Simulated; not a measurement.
# Mg4Mn4Eu4, a composed functional: a self-consistent calculation at fixed positions

Program: an electronic-structure code (development build), plane waves with its own PAW datasets. The cell is a known structure type with other elements put in, then strained and with its atoms displaced. It was generated, and needn't be a real material.

## Input

Lengths are in Å, energies in eV and positions fractional. Keys for the starting density, mixing and convergence are left out.

```yaml
crystal:
  lattice:
    - [7.344513, -0.072052, -0.073647]
    - [-0.04208, 4.343792, -0.027416]
    - [-0.08463, -0.053944, 8.695316]
  atoms:
    - { symbol: Mg, position: [0.140385, 0.234543, 0.06156] }
    - { symbol: Mg, position: [0.372075, 0.740663, 0.551418] }
    - { symbol: Mg, position: [0.62553, 0.25245, 0.420784] }
    - { symbol: Mg, position: [0.878926, 0.7915, 0.943894] }
    - { symbol: Mn, position: [0.278638, 0.247228, 0.362085] }
    - { symbol: Mn, position: [0.197351, 0.75056, 0.869758] }
    - { symbol: Mn, position: [0.766625, 0.281699, 0.112441] }
    - { symbol: Mn, position: [0.730022, 0.749568, 0.623397] }
    - { symbol: Eu, position: [0.026409, 0.288266, 0.662901] }
    - { symbol: Eu, position: [0.458753, 0.761287, 0.179849] }
    - { symbol: Eu, position: [0.538157, 0.250317, 0.814507] }
    - { symbol: Eu, position: [0.948855, 0.777584, 0.320427] }
kpoints:
  mp_grid: { grid: [3, 4, 2], shift: [0.5, 0.0, 0.0] }
magnetization:
  spin_polarized: false
scf:
  occupations: { method: fermi_dirac }
  lower_state_search: "off"
hamiltonian:
  pseudopotentials: { kind: paw }
  xc:
    exchange: { pbe: { weight: 1.0, kappa: 0.971, mu: 0.151 } }
    correlation: lda
basis:
  ecutwfc: 420
```

## Result

- Free energy: -58324.5849 eV per cell, -4860.3821 eV per atom (its zero depends on the PAW datasets)
- Energy extrapolated to zero smearing: -58322.8503 eV per cell
- Valence electrons: 168
- k-points at the start of the run: 14
- Spin: not polarised

Electrons near each atom are the smooth valence density's integral over a sphere (radii in Å: Mg 1.40, Mn 1.40, Eu 1.40). The spheres may overlap, only waves up to 11 Å⁻¹ are summed, and the values aren't ionic charges.

| Atom | Electrons |
|---|---|
| Mg 1 | 9.06 |
| Mg 2 | 9.03 |
| Mg 3 | 9.08 |
| Mg 4 | 9.14 |
| Mn 5 | 14.33 |
| Mn 6 | 14.30 |
| Mn 7 | 14.29 |
| Mn 8 | 14.29 |
| Eu 9 | 14.78 |
| Eu 10 | 14.79 |
| Eu 11 | 14.75 |
| Eu 12 | 14.77 |

Long-wave Fourier components of the smooth valence density, as its integral over the cell times exp(-iG·r), in electrons:

| h k l | d, Å | Re | Im |
|---|---|---|---|
| 0 0 1 | 8.694 | -0.46 | -2.11 |
| 1 0 0 | 7.342 | 1.35 | 1.94 |
| 1 0 -1 | 5.665 | 6.71 | -4.10 |
| 1 0 1 | 5.555 | 3.84 | 3.13 |
| 0 0 2 | 4.347 | -7.74 | -0.53 |
| 0 1 0 | 4.343 | 0.12 | 0.15 |
| 0 1 -1 | 3.905 | 6.51 | 2.46 |
| 0 1 1 | 3.865 | -2.10 | -4.13 |
| 1 0 -2 | 3.774 | -18.0 | 1.89 |
| 1 -1 0 | 3.771 | 0.97 | -4.42 |
| 1 0 2 | 3.708 | 24.7 | 1.26 |
| 1 1 0 | 3.706 | 0.07 | 3.02 |
| 2 0 0 | 3.671 | -4.72 | 0.07 |
| 1 -1 1 | 3.460 | -14.9 | -9.39 |

This state isn't known to be the ground state.
